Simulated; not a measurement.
# O, r2SCAN: a self-consistent calculation at fixed positions

Program: an electronic-structure code (development build), plane waves with its own PAW datasets. The system is an isolated atom, molecule or cluster in a periodic box.

## Input

Lengths are in Å, energies in eV and positions fractional. Keys for the starting density, mixing and convergence are left out.

```yaml
crystal:
  lattice:
    - [11.737731, 0.0, 0.0]
    - [0.0, 10.012282, 0.0]
    - [0.0, 0.0, 9.325003]
  atoms:
    - { symbol: O, position: [0.971581, 0.847432, 0.485005] }
kpoints:
  mp_grid: { grid: [1, 1, 1], shift: [0.0, 0.0, 0.0] }
magnetization:
  spin_polarized: false
scf:
  occupations: { method: fermi_dirac }
  lower_state_search: "off"
hamiltonian:
  pseudopotentials: { kind: paw }
  xc: r2scan
basis:
  ecutwfc: 500
```

## Result

- Free energy: -560.6442 eV per cell, -560.6442 eV per atom (its zero depends on the PAW datasets)
- Energy extrapolated to zero smearing: -560.4532 eV per cell
- Valence electrons: 6
- k-points at the start of the run: 1
- Spin: not polarised

Electrons near each atom are the smooth valence density's integral over a sphere (radii in Å: O 0.95). The spheres may overlap, only waves up to 11 Å⁻¹ are summed, and the values aren't ionic charges.

| Atom | Electrons |
|---|---|
| O 1 | 5.02 |

Long-wave Fourier components of the smooth valence density, as its integral over the cell times exp(-iG·r), in electrons:

| h k l | d, Å | Re | Im |
|---|---|---|---|
| 1 0 0 | 11.738 | 5.76 | 1.04 |
| 0 1 0 | 10.012 | 3.33 | 4.74 |
| 0 0 1 | 9.325 | -5.74 | -0.54 |
| 1 1 0 | 7.617 | 2.37 | 5.13 |
| 1 -1 0 | 7.617 | 4.02 | -3.97 |
| 1 0 1 | 7.301 | -5.41 | -1.51 |
| 1 0 -1 | 7.301 | -5.60 | -0.47 |
| 0 1 1 | 6.824 | -2.76 | -4.84 |
| 0 1 -1 | 6.824 | -3.61 | -4.24 |
| 1 1 1 | 5.899 | -1.81 | -5.12 |
| 1 1 -1 | 5.899 | -2.74 | -4.69 |
| 1 -1 1 | 5.899 | -4.20 | 3.44 |
| 1 -1 -1 | 5.899 | -3.49 | 4.17 |
| 2 0 0 | 5.869 | 5.08 | 1.90 |

This state isn't known to be the ground state.
